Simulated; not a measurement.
# Hg2Cs4Se4, PBE: a self-consistent calculation at fixed positions

Program: an electronic-structure code (development build), plane waves with its own PAW datasets. The cell is strained, with displaced atoms. It was generated, and needn't be a real material.

## Input

Lengths are in Å, energies in eV and positions fractional. Keys for the starting density, mixing and convergence are left out.

```yaml
crystal:
  lattice:
    - [8.158371, 0.092751, 0.039458]
    - [0.117062, 10.73721, -0.20036]
    - [0.022712, -0.091376, 4.663575]
  atoms:
    - { symbol: Hg, position: [0.500429, 0.496947, 0.994915] }
    - { symbol: Hg, position: [0.997195, 0.003932, 0.003906] }
    - { symbol: Cs, position: [0.392804, 0.829961, 0.50155] }
    - { symbol: Cs, position: [0.607221, 0.162807, 0.480204] }
    - { symbol: Cs, position: [0.889407, 0.674034, 0.490464] }
    - { symbol: Cs, position: [0.105223, 0.34006, 0.513429] }
    - { symbol: Se, position: [0.227077, 0.593268, 0.014818] }
    - { symbol: Se, position: [0.76897, 0.407108, 0.005916] }
    - { symbol: Se, position: [0.729322, 0.900127, 0.009173] }
    - { symbol: Se, position: [0.274608, 0.090333, 9.0e-05] }
kpoints:
  mp_grid: { grid: [3, 2, 4], shift: [0.5, 0.5, 0.5] }
magnetization:
  spin_polarized: false
scf:
  occupations: { method: fermi_dirac }
  lower_state_search: "off"
hamiltonian:
  pseudopotentials: { kind: paw }
  xc: pbe
basis:
  ecutwfc: 420
```

## Result

- Free energy: -72195.0693 eV per cell, -7219.5069 eV per atom (its zero depends on the PAW datasets)
- Energy extrapolated to zero smearing: -72195.0693 eV per cell
- Valence electrons: 140
- k-points at the start of the run: 12
- Spin: not polarised

Electrons near each atom are the smooth valence density's integral over a sphere (radii in Å: Hg 1.40, Cs 1.40, Se 1.40). The spheres may overlap, only waves up to 11 Å⁻¹ are summed, and the values aren't ionic charges.

| Atom | Electrons |
|---|---|
| Hg 1 | 18.70 |
| Hg 2 | 18.64 |
| Cs 3 | 6.70 |
| Cs 4 | 6.70 |
| Cs 5 | 6.70 |
| Cs 6 | 6.71 |
| Se 7 | 15.04 |
| Se 8 | 15.07 |
| Se 9 | 15.01 |
| Se 10 | 15.00 |

Long-wave Fourier components of the smooth valence density, as its integral over the cell times exp(-iG·r), in electrons:

| h k l | d, Å | Re | Im |
|---|---|---|---|
| 0 1 0 | 10.729 | -0.19 | 0.51 |
| 1 0 0 | 8.157 | -0.36 | 0.66 |
| 1 1 0 | 6.565 | 17.9 | 0.36 |
| 1 -1 0 | 6.424 | 18.5 | -0.03 |
| 0 2 0 | 5.365 | 43.3 | 0.68 |
| 0 0 1 | 4.661 | 64.7 | -2.92 |
| 1 2 0 | 4.529 | -38.0 | -2.23 |
| 1 -2 0 | 4.436 | 37.7 | -0.52 |
| 0 1 -1 | 4.336 | -1.08 | 0.05 |
| 0 1 1 | 4.216 | 0.71 | -0.87 |
| 2 0 0 | 4.078 | -15.6 | 0.53 |
| 1 0 1 | 4.065 | 0.60 | -0.15 |
| 1 0 -1 | 4.029 | -1.08 | 0.77 |
| 2 1 0 | 3.841 | -7.43 | 0.38 |

This state isn't known to be the ground state.
